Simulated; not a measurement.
# B3NaBa4N6, PBE: a self-consistent calculation at fixed positions

Program: an electronic-structure code (development build), plane waves with its own PAW datasets. The cell is strained, with displaced atoms. It was generated, and needn't be a real material.

## Input

Lengths are in Å, energies in eV and positions fractional. Keys for the starting density, mixing and convergence are left out.

```yaml
crystal:
  lattice:
    - [-4.090189, 3.991196, 3.909558]
    - [4.240606, -4.141743, 4.210521]
    - [3.850643, 3.902196, -4.060104]
  atoms:
    - { symbol: B, position: [0.017952, 0.509403, 0.495733] }
    - { symbol: B, position: [0.495574, 0.979784, 0.479783] }
    - { symbol: B, position: [0.503538, 0.506312, 0.98598] }
    - { symbol: Na, position: [0.993463, 0.997877, 0.018553] }
    - { symbol: Ba, position: [0.517442, 0.517092, 0.51155] }
    - { symbol: Ba, position: [0.481729, 0.991351, 0.988377] }
    - { symbol: Ba, position: [0.986379, 0.983898, 0.493533] }
    - { symbol: Ba, position: [0.021085, 0.495257, 0.009735] }
    - { symbol: "N", position: [0.000576, 0.347657, 0.339897] }
    - { symbol: "N", position: [0.334316, 0.005311, 0.328106] }
    - { symbol: "N", position: [0.992191, 0.662763, 0.65077] }
    - { symbol: "N", position: [0.652492, 0.971582, 0.659845] }
    - { symbol: "N", position: [0.3415, 0.33481, 0.001432] }
    - { symbol: "N", position: [0.671284, 0.679701, 0.009571] }
kpoints:
  mp_grid: { grid: [3, 3, 4], shift: [0.5, 0.0, 0.0] }
magnetization:
  spin_polarized: false
scf:
  occupations: { method: fermi_dirac }
  lower_state_search: "off"
hamiltonian:
  pseudopotentials: { kind: paw }
  xc: pbe
basis:
  ecutwfc: 420
```

## Result

- Free energy: -28068.9297 eV per cell, -2004.9235 eV per atom (its zero depends on the PAW datasets)
- Energy extrapolated to zero smearing: -28068.9297 eV per cell
- Valence electrons: 88
- k-points at the start of the run: 19
- Spin: not polarised

Electrons near each atom are the smooth valence density's integral over a sphere (radii in Å: B 1.15, Na 1.40, Ba 1.40, N 1.02). The spheres may overlap, only waves up to 11 Å⁻¹ are summed, and the values aren't ionic charges.

| Atom | Electrons |
|---|---|
| B 1 | 4.83 |
| B 2 | 4.26 |
| B 3 | 4.30 |
| Na 4 | 8.29 |
| Ba 5 | 7.40 |
| Ba 6 | 7.39 |
| Ba 7 | 7.39 |
| Ba 8 | 7.36 |
| N 9 | 5.20 |
| N 10 | 5.01 |
| N 11 | 5.03 |
| N 12 | 5.01 |
| N 13 | 4.94 |
| N 14 | 5.11 |

Long-wave Fourier components of the smooth valence density, as the integral over the cell of the density times exp(-iG·r), in electrons:

| h k l | d, Å | Re | Im |
|---|---|---|---|
| 0 1 0 | 5.827 | 5.50 | 3.38 |
| 1 -1 0 | 5.814 | 6.13 | 1.09 |
| 0 1 -1 | 5.756 | 6.76 | -1.02 |
| 1 0 -1 | 5.625 | 4.95 | 0.30 |
| 1 0 0 | 5.553 | 5.24 | -0.13 |
| 0 0 1 | 5.481 | 5.03 | -1.42 |
| 1 1 -1 | 4.056 | 4.39 | 0.93 |
| 1 -1 -1 | 4.038 | 5.13 | 0.55 |
| 1 -1 1 | 3.939 | 4.50 | 0.69 |
| 1 -2 0 | 3.417 | -4.10 | -1.64 |
| 0 2 -1 | 3.411 | -5.56 | 1.72 |
| 1 -2 1 | 3.372 | -7.23 | -2.24 |
| 2 -1 -1 | 3.293 | -6.07 | 2.43 |
| 1 1 -2 | 3.262 | -5.55 | 2.33 |

This state isn't known to be the ground state.
